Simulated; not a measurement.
# F24Sb4Mn2, a composed functional: a self-consistent calculation at fixed positions

Program: an electronic-structure code (development build), plane waves with its own PAW datasets. The cell is disordered. It was generated, and needn't be a real material.

## Input

Lengths are in Å, energies in eV and positions fractional. Keys for the starting density, mixing and convergence are left out.

```yaml
crystal:
  lattice:
    - [6.198549, -1.648081, -0.370439]
    - [-0.505462, 9.476625, -0.41406]
    - [-0.290211, -0.476805, 8.145513]
  atoms:
    - { symbol: F, position: [0.40381, 0.939584, 0.280563] }
    - { symbol: F, position: [0.152306, 0.648834, 0.84275] }
    - { symbol: F, position: [0.124829, 0.446092, 0.43882] }
    - { symbol: F, position: [0.642495, 0.714594, 0.814661] }
    - { symbol: F, position: [0.858943, 0.29142, 0.555385] }
    - { symbol: F, position: [0.442889, 0.681086, 0.01256] }
    - { symbol: F, position: [0.383727, 0.466594, 0.626923] }
    - { symbol: F, position: [0.743651, 0.064103, 0.297782] }
    - { symbol: Sb, position: [0.826274, 0.577874, 0.569206] }
    - { symbol: Sb, position: [0.475151, 0.394129, 0.943753] }
    - { symbol: Sb, position: [0.476969, 0.246909, 0.344993] }
    - { symbol: Sb, position: [0.923296, 0.306212, 0.123083] }
    - { symbol: F, position: [0.634101, 0.667174, 0.291426] }
    - { symbol: F, position: [0.083061, 0.02996, 0.693676] }
    - { symbol: F, position: [0.193626, 0.134504, 0.039928] }
    - { symbol: F, position: [0.761513, 0.266181, 0.791375] }
    - { symbol: Mn, position: [0.496656, 0.995542, 0.934343] }
    - { symbol: Mn, position: [0.646603, 0.886489, 0.553873] }
    - { symbol: F, position: [0.295282, 0.693407, 0.305543] }
    - { symbol: F, position: [0.203647, 0.778621, 0.087962] }
    - { symbol: F, position: [0.197643, 0.830603, 0.587567] }
    - { symbol: F, position: [0.864714, 0.684209, 0.004564] }
    - { symbol: F, position: [0.944284, 0.599715, 0.24518] }
    - { symbol: F, position: [0.09141, 0.956932, 0.185104] }
    - { symbol: F, position: [0.418054, 0.149267, 0.669908] }
    - { symbol: F, position: [0.147132, 0.26228, 0.67575] }
    - { symbol: F, position: [0.957144, 0.815566, 0.363158] }
    - { symbol: F, position: [0.03001, 0.917277, 0.90862] }
    - { symbol: F, position: [0.344968, 0.483142, 0.247657] }
    - { symbol: F, position: [0.053339, 0.201501, 0.413622] }
kpoints:
  mp_grid: { grid: [3, 2, 3], shift: [0.0, 0.5, 0.5] }
magnetization:
  spin_polarized: false
scf:
  occupations: { method: gaussian, width: 0.0355 }
  lower_state_search: "off"
hamiltonian:
  pseudopotentials: { kind: paw }
  xc:
    exchange: { pbe: { weight: 1.0, kappa: 0.764, mu: 0.1506 } }
    correlation: { pbe: { weight: 1.0, beta: 0.0892 } }
basis:
  ecutwfc: 420
```

## Result

- Free energy: -52539.2745 eV per cell, -1751.3092 eV per atom (its zero depends on the PAW datasets)
- Energy extrapolated to zero smearing: -52539.2389 eV per cell
- Valence electrons: 258
- k-points at the start of the run: 9
- Spin: not polarised

Electrons near each atom are the smooth valence density's integral over a sphere (radii in Å: F 0.96, Sb 1.40, Mn 1.40). The spheres may overlap, only waves up to 11 Å⁻¹ are summed, and the values aren't ionic charges.

| Atom | Electrons |
|---|---|
| F 1 | 6.44 |
| F 2 | 6.44 |
| F 3 | 6.46 |
| F 4 | 6.45 |
| F 5 | 6.46 |
| F 6 | 6.41 |
| F 7 | 6.47 |
| F 8 | 6.48 |
| Sb 9 | 12.32 |
| Sb 10 | 12.37 |
| Sb 11 | 12.40 |
| Sb 12 | 12.46 |
| F 13 | 6.41 |
| F 14 | 6.37 |
| F 15 | 6.50 |
| F 16 | 6.49 |
| Mn 17 | 13.32 |
| Mn 18 | 13.29 |
| F 19 | 6.37 |
| F 20 | 6.33 |
| F 21 | 6.45 |
| F 22 | 6.37 |
| F 23 | 6.44 |
| F 24 | 6.37 |
| F 25 | 6.48 |
| F 26 | 6.41 |
| F 27 | 6.38 |
| F 28 | 6.39 |
| F 29 | 6.48 |
| F 30 | 6.45 |

Long-wave Fourier components of the smooth valence density, as the integral over the cell of the density times exp(-iG·r), in electrons:

| h k l | d, Å | Re | Im |
|---|---|---|---|
| 0 1 0 | 8.971 | 1.73 | 3.06 |
| 0 0 1 | 8.072 | -4.69 | -11.7 |
| 0 1 -1 | 6.430 | 0.76 | 2.24 |
| 1 0 0 | 6.080 | -1.20 | -9.38 |
| 1 -1 0 | 5.983 | 0.07 | -8.14 |
| 0 1 1 | 5.647 | 9.00 | 11.0 |
| 1 0 -1 | 5.144 | -3.54 | -5.25 |
| 1 -1 -1 | 4.865 | -7.46 | -20.7 |
| 1 -1 1 | 4.751 | 2.31 | -2.12 |
| 1 0 1 | 4.612 | -15.8 | -19.8 |
| 0 2 0 | 4.485 | -17.7 | 3.00 |
| 1 1 0 | 4.427 | -5.62 | -4.39 |
| 1 -2 0 | 4.317 | -18.8 | -4.46 |
| 0 2 -1 | 4.157 | 4.74 | -10.3 |

This state isn't known to be the ground state. Spin polarisation was switched off, and a magnetic state may lie much lower.
